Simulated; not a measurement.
# N6La3V2, a composed functional: a self-consistent calculation at fixed positions

Program: an electronic-structure code (development build), plane waves with its own PAW datasets. The cell is a slab in vacuum. It was generated, and needn't be a real material.

## Input

Lengths are in Å, energies in eV and positions fractional. Keys for the starting density, mixing and convergence are left out.

```yaml
crystal:
  lattice:
    - [10.596637, 0.0, 0.0]
    - [0.66035, 3.914767, 0.0]
    - [0.0, 0.0, 20.48409588]
  atoms:
    - { symbol: "N", position: [0.117571, 0.924754, 0.56758354] }
    - { symbol: "N", position: [0.154253, 0.39545, 0.46949972] }
    - { symbol: "N", position: [0.789619, 0.09006, 0.53298681] }
    - { symbol: "N", position: [0.80268, 0.580244, 0.43965791] }
    - { symbol: La, position: [0.974967, 0.024132, 0.45804326] }
    - { symbol: V, position: [0.15825, 0.415718, 0.56550107], spin: 2.0 }
    - { symbol: V, position: [0.76923, 0.605661, 0.52755156], spin: 2.0 }
    - { symbol: "N", position: [0.329782, 0.318372, 0.58504393] }
    - { symbol: "N", position: [0.570506, 0.693974, 0.511651] }
    - { symbol: La, position: [0.338933, 0.828707, 0.49218067] }
    - { symbol: La, position: [0.630452, 0.189603, 0.41495607] }
kpoints:
  mp_grid: { grid: [2, 5, 1], shift: [0.0, 0.0, 0.0] }
magnetization:
  spin_polarized: true
scf:
  occupations: { method: fermi_dirac }
hamiltonian:
  pseudopotentials: { kind: paw }
  xc: { exchange: r2scan, correlation: pbe }
efield:
  axis: 3
  dipole_correction: true
basis:
  ecutwfc: 500
```

## Result

- Free energy: -26939.2317 eV per cell, -2449.0211 eV per atom (its zero depends on the PAW datasets)
- Energy extrapolated to zero smearing: -26939.1943 eV per cell
- Valence electrons: 89
- k-points at the start of the run: 6
- Spin: collinear
- Total spin moment of the cell: about 1.0 μB

Electrons near each atom are the smooth valence density's integral over a sphere (radii in Å: N 1.02, La 1.40, V 1.40). The spheres may overlap, only waves up to 11 Å⁻¹ are summed, and the values aren't ionic charges. The spin moments are the program's own, from other spheres that don't overlap.

| Atom | Electrons | Spin moment, μB |
|---|---|---|
| N 1 | 4.74 | -0.04 |
| N 2 | 4.74 | -0.01 |
| N 3 | 4.80 | -0.06 |
| N 4 | 4.85 | -0.03 |
| La 5 | 8.19 | 0.00 |
| V 6 | 12.79 | 0.04 |
| V 7 | 12.66 | 0.24 |
| N 8 | 4.64 | -0.06 |
| N 9 | 4.60 | -0.11 |
| La 10 | 8.15 | 0.02 |
| La 11 | 8.09 | 0.12 |

Long-wave Fourier components of the smooth valence density, as its integral over the cell times exp(-iG·r), in electrons:

| h k l | d, Å | Re | Im |
|---|---|---|---|
| 0 0 1 | 20.484 | -82.8 | 1.96 |
| 1 0 0 | 10.449 | 8.26 | 1.95 |
| 0 0 2 | 10.242 | 66.2 | -4.32 |
| 1 0 1 | 9.308 | 0.77 | 0.90 |
| 1 0 -1 | 9.308 | -17.1 | -5.27 |
| 1 0 2 | 7.314 | -7.07 | -1.88 |
| 1 0 -2 | 7.314 | 22.0 | 7.72 |
| 0 0 3 | 6.828 | -44.2 | 6.79 |
| 1 0 3 | 5.716 | 9.35 | 0.49 |
| 1 0 -3 | 5.716 | -20.7 | -8.72 |
| 2 0 0 | 5.224 | -19.9 | -9.35 |
| 0 0 4 | 5.121 | 22.5 | -8.57 |
| 2 0 1 | 5.062 | 19.4 | 3.06 |
| 2 0 -1 | 5.062 | 18.1 | 12.8 |

This state isn't known to be the ground state.
